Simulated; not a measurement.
# Ga2N2, r2SCAN: a self-consistent calculation at fixed positions

Program: an electronic-structure code (development build), plane waves with its own PAW datasets. The cell is strained, with displaced atoms. It was generated, and needn't be a real material.

## Input

Lengths are in Å, energies in eV and positions fractional. Keys for the starting density, mixing and convergence are left out.

```yaml
crystal:
  lattice:
    - [1.513648, 2.761205, -0.073717]
    - [-1.585241, 2.802539, -0.052951]
    - [-0.033734, -0.118805, 5.215405]
  atoms:
    - { symbol: Ga, position: [0.16746, 0.412934, 0.982721] }
    - { symbol: Ga, position: [0.64745, 0.682965, 0.51885] }
    - { symbol: "N", position: [0.324771, 0.361927, 0.405632] }
    - { symbol: "N", position: [0.629565, 0.687409, 0.850181] }
kpoints:
  mp_grid: { grid: [7, 7, 4], shift: [0.0, 0.0, 0.0] }
magnetization:
  spin_polarized: false
scf:
  occupations: { method: fermi_dirac, width: 0.1068 }
  lower_state_search: "off"
hamiltonian:
  pseudopotentials: { kind: paw }
  xc: r2scan
basis:
  ecutwfc: 500
```

## Result

- Free energy: -8350.1122 eV per cell, -2087.5281 eV per atom (its zero depends on the PAW datasets)
- Energy extrapolated to zero smearing: -8350.1122 eV per cell
- Valence electrons: 36
- k-points at the start of the run: 99
- Spin: not polarised

Electrons near each atom are the smooth valence density's integral over a sphere (radii in Å: Ga 1.40, N 1.02). The spheres may overlap, only waves up to 11 Å⁻¹ are summed, and the values aren't ionic charges.

| Atom | Electrons |
|---|---|
| Ga 1 | 13.19 |
| Ga 2 | 13.57 |
| N 3 | 5.02 |
| N 4 | 5.41 |

Long-wave Fourier components of the smooth valence density, as its integral over the cell times exp(-iG·r), in electrons:

| h k l | d, Å | Re | Im |
|---|---|---|---|
| 0 0 1 | 5.211 | -1.13 | 3.63 |
| 1 1 0 | 2.779 | -14.4 | -3.39 |
| 0 1 0 | 2.737 | -14.2 | 3.96 |
| 1 0 0 | 2.676 | -4.58 | -1.01 |
| 0 0 2 | 2.606 | 16.5 | 5.73 |
| 1 1 -1 | 2.500 | -7.09 | 8.73 |
| 0 1 -1 | 2.433 | 1.13 | -7.02 |
| 1 0 -1 | 2.414 | 11.7 | -8.87 |
| 0 1 1 | 2.413 | -6.42 | -9.02 |
| 1 1 1 | 2.407 | 1.09 | 5.50 |
| 1 0 1 | 2.348 | 5.41 | -10.7 |
| 1 1 -2 | 1.946 | -7.09 | 0.66 |
| 1 0 -2 | 1.899 | -3.29 | -1.22 |
| 0 1 -2 | 1.897 | -10.3 | 3.85 |

This state isn't known to be the ground state.
